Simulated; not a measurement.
# CaI2, PBE: a self-consistent calculation at fixed positions

Program: an electronic-structure code (development build), plane waves with its own PAW datasets. The cell matches entry 1010836 of the Crystallography Open Database, at 1.039 times its volume per atom.

## Input

Lengths are in Å, energies in eV and positions fractional. Keys for the starting density, mixing and convergence are left out.

```yaml
crystal:
  lattice:
    - [2.268523, 3.929194, 0.0]
    - [-2.268523, 3.929194, 0.0]
    - [0.0, 0.0, 7.048626]
  atoms:
    - { symbol: Ca, position: [0.0, 0.0, 0.0] }
    - { symbol: I, position: [0.33333, 0.33334, 0.25] }
    - { symbol: I, position: [0.66667, 0.66666, 0.75] }
kpoints:
  mp_grid: { grid: [5, 5, 3], shift: [0.0, 0.0, 0.5] }
magnetization:
  spin_polarized: false
scf:
  occupations: { method: cold, width: 0.0348 }
  lower_state_search: "off"
hamiltonian:
  pseudopotentials: { kind: paw }
  xc: pbe
basis:
  ecutwfc: 420
```

## Result

- Free energy: -16847.6040 eV per cell, -5615.8680 eV per atom (its zero depends on the PAW datasets)
- Energy extrapolated to zero smearing: -16847.6040 eV per cell
- Valence electrons: 44
- k-points at the start of the run: 12
- Spin: not polarised

Electrons near each atom are the smooth valence density's integral over a sphere (radii in Å: Ca 1.40, I 1.40). The spheres may overlap, only waves up to 11 Å⁻¹ are summed, and the values aren't ionic charges.

| Atom | Electrons |
|---|---|
| Ca 1 | 8.36 |
| I 2 | 15.14 |
| I 3 | 15.14 |

Long-wave Fourier components of the smooth valence density, as its integral over the cell times exp(-iG·r), in electrons:

| h k l | d, Å | Re | Im |
|---|---|---|---|
| 0 0 1 | 7.049 | 8.57 | 0.00 |
| 0 1 0 | 3.929 | -5.63 | 0.00 |
| 1 1 0 | 3.929 | -5.63 | 0.00 |
| 1 0 0 | 3.929 | -5.63 | 0.00 |
| 0 0 2 | 3.524 | -16.6 | 0.00 |
| 0 1 1 | 3.432 | -13.4 | 0.00 |
| 0 1 -1 | 3.432 | 25.7 | 0.00 |
| 1 1 1 | 3.432 | 25.7 | 0.00 |
| 1 1 -1 | 3.432 | -13.4 | 0.00 |
| 1 0 1 | 3.432 | -13.4 | 0.00 |
| 1 0 -1 | 3.432 | 25.7 | 0.00 |
| 0 1 2 | 2.624 | 13.8 | 0.00 |
| 0 1 -2 | 2.624 | 14.0 | 0.00 |
| 1 0 2 | 2.624 | 13.8 | 0.00 |

This state isn't known to be the ground state.
